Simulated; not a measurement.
# CsSbF6, PBE: a self-consistent calculation at fixed positions

Program: an electronic-structure code (development build), plane waves with its own PAW datasets. The cell is strained, with displaced atoms. It was generated, and needn't be a real material.

## Input

Lengths are in Å, energies in eV and positions fractional. Keys for the starting density, mixing and convergence are left out.

```yaml
crystal:
  lattice:
    - [3.99849, 2.303311, 2.782776]
    - [-3.997331, 2.305929, 2.778944]
    - [0.002846, -4.609836, 2.781354]
  atoms:
    - { symbol: Cs, position: [0.510344, 0.508592, 0.538884] }
    - { symbol: Sb, position: [0.996826, 0.980877, 0.013357] }
    - { symbol: F, position: [0.213212, 0.302734, 0.93042] }
    - { symbol: F, position: [0.911224, 0.193607, 0.258377] }
    - { symbol: F, position: [0.279984, 0.924597, 0.197147] }
    - { symbol: F, position: [0.789209, 0.695065, 0.079149] }
    - { symbol: F, position: [0.093142, 0.78432, 0.741449] }
    - { symbol: F, position: [0.70481, 0.060278, 0.803796] }
kpoints:
  mp_grid: { grid: [4, 4, 4], shift: [0.0, 0.5, 0.5] }
magnetization:
  spin_polarized: false
scf:
  occupations: { method: fermi_dirac, width: 0.0798 }
  lower_state_search: "off"
hamiltonian:
  pseudopotentials: { kind: paw }
  xc: pbe
basis:
  ecutwfc: 420
```

## Result

- Free energy: -17008.5306 eV per cell, -2126.0663 eV per atom (its zero depends on the PAW datasets)
- Energy extrapolated to zero smearing: -17008.5306 eV per cell
- Valence electrons: 66
- k-points at the start of the run: 32
- Spin: not polarised

Electrons near each atom are the smooth valence density's integral over a sphere (radii in Å: Cs 1.40, Sb 1.40, F 0.96). The spheres may overlap, only waves up to 11 Å⁻¹ are summed, and the values aren't ionic charges.

| Atom | Electrons |
|---|---|
| Cs 1 | 6.69 |
| Sb 2 | 14.55 |
| F 3 | 6.67 |
| F 4 | 6.80 |
| F 5 | 6.79 |
| F 6 | 6.74 |
| F 7 | 6.75 |
| F 8 | 6.71 |

Long-wave Fourier components of the smooth valence density, as its integral over the cell times exp(-iG·r), in electrons:

| h k l | d, Å | Re | Im |
|---|---|---|---|
| 1 0 0 | 5.328 | 16.8 | 0.28 |
| 0 1 0 | 5.326 | 16.9 | 2.47 |
| 0 0 1 | 5.324 | 21.3 | 0.18 |
| 1 -1 0 | 3.998 | 14.3 | -0.91 |
| 0 1 -1 | 3.995 | 16.3 | 3.32 |
| 1 0 -1 | 3.992 | 15.3 | 2.42 |
| 1 0 1 | 3.575 | 15.3 | -2.77 |
| 1 1 0 | 3.572 | 12.9 | 1.61 |
| 0 1 1 | 3.571 | 11.8 | -1.33 |
| 1 -1 1 | 3.199 | 11.5 | -1.92 |
| 1 -1 -1 | 3.195 | 12.5 | 0.17 |
| 1 1 -1 | 3.194 | 13.9 | 2.83 |
| 1 1 1 | 2.781 | -20.3 | 0.41 |
| 2 0 0 | 2.664 | -3.77 | -0.83 |

This state isn't known to be the ground state.
